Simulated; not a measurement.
# Mg2Al4Se8, PBE: a self-consistent calculation at fixed positions

Program: an electronic-structure code (development build), plane waves with its own PAW datasets. The cell is a known structure type with other elements put in, then strained and with its atoms displaced. It was generated, and needn't be a real material.

## Input

Lengths are in Å, energies in eV and positions fractional. Keys for the starting density, mixing and convergence are left out.

```yaml
crystal:
  lattice:
    - [-6.4e-05, 5.1149, 5.117445]
    - [5.118032, -0.001877, 5.119259]
    - [5.117372, 5.116053, -0.001217]
  atoms:
    - { symbol: Mg, position: [0.003123, 0.003076, 0.988747] }
    - { symbol: Mg, position: [0.239039, 0.249136, 0.257336] }
    - { symbol: Al, position: [0.617737, 0.629114, 0.629464] }
    - { symbol: Al, position: [0.133364, 0.626247, 0.619882] }
    - { symbol: Al, position: [0.630247, 0.621687, 0.123672] }
    - { symbol: Al, position: [0.629528, 0.132851, 0.620339] }
    - { symbol: Se, position: [0.382229, 0.38374, 0.391217] }
    - { symbol: Se, position: [0.407121, 0.863594, 0.864852] }
    - { symbol: Se, position: [0.387634, 0.38879, 0.836018] }
    - { symbol: Se, position: [0.854814, 0.414252, 0.868916] }
    - { symbol: Se, position: [0.839336, 0.375001, 0.401683] }
    - { symbol: Se, position: [0.865098, 0.872, 0.859061] }
    - { symbol: Se, position: [0.382883, 0.846287, 0.395249] }
    - { symbol: Se, position: [0.860391, 0.866309, 0.400789] }
kpoints:
  mp_grid: { grid: [3, 3, 3], shift: [0.0, 0.0, 0.0] }
magnetization:
  spin_polarized: false
scf:
  occupations: { method: methfessel_paxton, width: 0.1631 }
  lower_state_search: "off"
hamiltonian:
  pseudopotentials: { kind: paw }
  xc: pbe
basis:
  ecutwfc: 420
```

## Result

- Free energy: -49761.0382 eV per cell, -3554.3599 eV per atom (its zero depends on the PAW datasets)
- Energy extrapolated to zero smearing: -49761.0382 eV per cell
- Valence electrons: 160
- k-points at the start of the run: 14
- Spin: not polarised

Electrons near each atom are the smooth valence density's integral over a sphere (radii in Å: Mg 1.40, Al 1.40, Se 1.40). The spheres may overlap, only waves up to 11 Å⁻¹ are summed, and the values aren't ionic charges.

| Atom | Electrons |
|---|---|
| Mg 1 | 9.43 |
| Mg 2 | 9.40 |
| Al 3 | 2.57 |
| Al 4 | 2.49 |
| Al 5 | 2.43 |
| Al 6 | 2.58 |
| Se 7 | 15.35 |
| Se 8 | 15.35 |
| Se 9 | 15.38 |
| Se 10 | 15.36 |
| Se 11 | 15.39 |
| Se 12 | 15.35 |
| Se 13 | 15.36 |
| Se 14 | 15.31 |

Long-wave Fourier components of the smooth valence density, as the integral over the cell of the density times exp(-iG·r), in electrons:

| h k l | d, Å | Re | Im |
|---|---|---|---|
| 0 1 0 | 5.911 | -0.92 | 1.05 |
| 0 0 1 | 5.910 | -4.48 | 4.68 |
| 1 0 0 | 5.908 | -2.38 | 2.46 |
| 1 1 1 | 5.908 | -1.19 | -0.43 |
| 1 1 0 | 5.119 | 2.24 | -0.72 |
| 0 1 1 | 5.118 | -0.54 | 0.75 |
| 1 0 1 | 5.116 | 0.25 | -0.13 |
| 0 1 -1 | 3.620 | 17.0 | 2.55 |
| 1 2 1 | 3.619 | 16.7 | 3.99 |
| 1 0 -1 | 3.619 | 17.5 | 1.96 |
| 1 -1 0 | 3.619 | 17.1 | 0.63 |
| 1 1 2 | 3.618 | 16.9 | -4.23 |
| 2 1 1 | 3.618 | 16.8 | 1.60 |
| 1 2 0 | 3.087 | 5.08 | 4.84 |

This state isn't known to be the ground state.
